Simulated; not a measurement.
# Na6Mo2O6N2, r2SCAN: a self-consistent calculation at fixed positions

Program: an electronic-structure code (development build), plane waves with its own PAW datasets. The cell is a slab in vacuum. It was generated, and needn't be a real material.

## Input

Lengths are in Å, energies in eV and positions fractional. Keys for the starting density, mixing and convergence are left out.

```yaml
crystal:
  lattice:
    - [7.104044, 0.0, 0.0]
    - [0.084387, -5.680407, 0.0]
    - [0.0, 0.0, 22.24730891]
  atoms:
    - { symbol: Na, position: [0.245552, 0.983135, 0.38854254] }
    - { symbol: Na, position: [0.265027, 0.475286, 0.48278447] }
    - { symbol: Na, position: [0.762577, 0.986924, 0.38841769] }
    - { symbol: Na, position: [0.749927, 0.476555, 0.48291567] }
    - { symbol: Mo, position: [0.005691, 0.994192, 0.52439123] }
    - { symbol: Mo, position: [0.506356, 0.492481, 0.61684505] }
    - { symbol: O, position: [0.211758, 0.895988, 0.48576746] }
    - { symbol: O, position: [0.290054, 0.398217, 0.38206868] }
    - { symbol: O, position: [0.805309, 0.889944, 0.48786099] }
    - { symbol: O, position: [0.707533, 0.396068, 0.38527105] }
    - { symbol: Na, position: [0.512134, 0.977282, 0.52718025] }
    - { symbol: Na, position: [0.017127, 0.467573, 0.61372451] }
    - { symbol: "N", position: [0.518873, 0.809815, 0.61793132] }
    - { symbol: "N", position: [0.01286, 0.315288, 0.52316742] }
    - { symbol: O, position: [0.014151, 0.892216, 0.59913259] }
    - { symbol: O, position: [0.512431, 0.390764, 0.54384595] }
kpoints:
  mp_grid: { grid: [3, 3, 1], shift: [0.0, 0.5, 0.0] }
magnetization:
  spin_polarized: false
scf:
  occupations: { method: fermi_dirac }
  lower_state_search: "off"
hamiltonian:
  pseudopotentials: { kind: paw }
  xc: r2scan
efield:
  axis: 3
  dipole_correction: true
basis:
  ecutwfc: 500
```

## Result

- Free energy: -23043.6305 eV per cell, -1440.2269 eV per atom (its zero depends on the PAW datasets)
- Energy extrapolated to zero smearing: -23043.4863 eV per cell
- Valence electrons: 128
- k-points at the start of the run: 5
- Spin: not polarised

Electrons near each atom are the smooth valence density's integral over a sphere (radii in Å: Na 1.40, Mo 1.40, O 0.95, N 1.02). The spheres may overlap, only waves up to 11 Å⁻¹ are summed, and the values aren't ionic charges.

| Atom | Electrons |
|---|---|
| Na 1 | 8.24 |
| Na 2 | 8.48 |
| Na 3 | 8.22 |
| Na 4 | 8.50 |
| Mo 5 | 14.43 |
| Mo 6 | 13.37 |
| O 7 | 5.79 |
| O 8 | 5.33 |
| O 9 | 5.83 |
| O 10 | 5.34 |
| Na 11 | 8.41 |
| Na 12 | 8.31 |
| N 13 | 4.74 |
| N 14 | 4.93 |
| O 15 | 5.73 |
| O 16 | 5.79 |

Long-wave Fourier components of the smooth valence density, as its integral over the cell times exp(-iG·r), in electrons:

| h k l | d, Å | Re | Im |
|---|---|---|---|
| 0 0 1 | 22.247 | -111 | 5.46 |
| 0 0 2 | 11.124 | 68.5 | -9.14 |
| 0 0 3 | 7.416 | -22.2 | 10.4 |
| 1 0 0 | 7.103 | 0.60 | -0.30 |
| 1 0 1 | 6.767 | -2.70 | -1.32 |
| 1 0 -1 | 6.767 | -2.42 | 1.70 |
| 1 0 2 | 5.987 | 7.06 | 1.80 |
| 1 0 -2 | 5.987 | 6.82 | -1.65 |
| 0 1 0 | 5.680 | -0.61 | -1.37 |
| 0 0 4 | 5.562 | -6.94 | -9.95 |
| 0 1 1 | 5.504 | -7.52 | -8.74 |
| 0 1 -1 | 5.504 | 4.33 | 10.9 |
| 1 0 3 | 5.130 | -10.4 | -0.90 |
| 1 0 -3 | 5.130 | -10.5 | 0.26 |

This state isn't known to be the ground state.
